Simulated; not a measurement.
# Ba3Cd2As4, PBE: a self-consistent calculation at fixed positions

Program: an electronic-structure code (development build), plane waves with its own PAW datasets. The cell is a slab in vacuum. It was generated, and needn't be a real material.

## Input

Lengths are in Å, energies in eV and positions fractional. Keys for the starting density, mixing and convergence are left out.

```yaml
crystal:
  lattice:
    - [7.059098, 0.0, 0.0]
    - [0.132375, 4.661298, 0.0]
    - [0.0, 0.0, 16.069773]
  atoms:
    - { symbol: Ba, position: [0.506522, 0.100037, 0.084558] }
    - { symbol: Ba, position: [0.849978, 0.519116, 0.296292] }
    - { symbol: Ba, position: [0.439013, 0.502776, 0.428787] }
    - { symbol: Cd, position: [0.227508, 0.126864, 0.273714] }
    - { symbol: Cd, position: [0.124773, 0.497331, 0.092927] }
    - { symbol: As, position: [0.9483, 0.033341, 0.130447] }
    - { symbol: As, position: [0.422873, 0.542282, 0.230462] }
    - { symbol: As, position: [0.099608, 0.029573, 0.407916] }
    - { symbol: As, position: [0.791305, 0.034504, 0.411047] }
kpoints:
  mp_grid: { grid: [3, 4, 1], shift: [0.0, 0.0, 0.0] }
magnetization:
  spin_polarized: false
scf:
  occupations: { method: fermi_dirac }
  lower_state_search: "off"
hamiltonian:
  pseudopotentials: { kind: paw }
  xc: pbe
basis:
  ecutwfc: 420
```

## Result

- Free energy: -53785.4882 eV per cell, -5976.1654 eV per atom (its zero depends on the PAW datasets)
- Energy extrapolated to zero smearing: -53785.3929 eV per cell
- Valence electrons: 130
- k-points at the start of the run: 7
- Spin: not polarised

Electrons near each atom are the smooth valence density's integral over a sphere (radii in Å: Ba 1.40, Cd 1.40, As 1.40). The spheres may overlap, only waves up to 11 Å⁻¹ are summed, and the values aren't ionic charges.

| Atom | Electrons |
|---|---|
| Ba 1 | 7.37 |
| Ba 2 | 7.46 |
| Ba 3 | 7.37 |
| Cd 4 | 18.94 |
| Cd 5 | 18.73 |
| As 6 | 13.96 |
| As 7 | 14.09 |
| As 8 | 14.38 |
| As 9 | 14.31 |

Long-wave Fourier components of the smooth valence density, as its integral over the cell times exp(-iG·r), in electrons:

| h k l | d, Å | Re | Im |
|---|---|---|---|
| 0 0 1 | 16.070 | -2.67 | -89.9 |
| 0 0 2 | 8.035 | -11.2 | 0.11 |
| 1 0 0 | 7.056 | 21.1 | -24.1 |
| 1 0 1 | 6.461 | -16.4 | -21.7 |
| 1 0 -1 | 6.461 | 24.5 | 2.82 |
| 0 0 3 | 5.357 | -3.53 | -32.5 |
| 1 0 2 | 5.302 | -0.19 | 9.43 |
| 1 0 -2 | 5.302 | 17.2 | 17.9 |
| 0 1 0 | 4.661 | 12.6 | -19.3 |
| 0 1 1 | 4.477 | -32.2 | -5.44 |
| 0 1 -1 | 4.477 | -3.98 | 7.65 |
| 1 0 3 | 4.266 | 10.6 | -28.4 |
| 1 0 -3 | 4.266 | -11.1 | 24.6 |
| 0 1 2 | 4.032 | 9.13 | 23.1 |

This state isn't known to be the ground state.
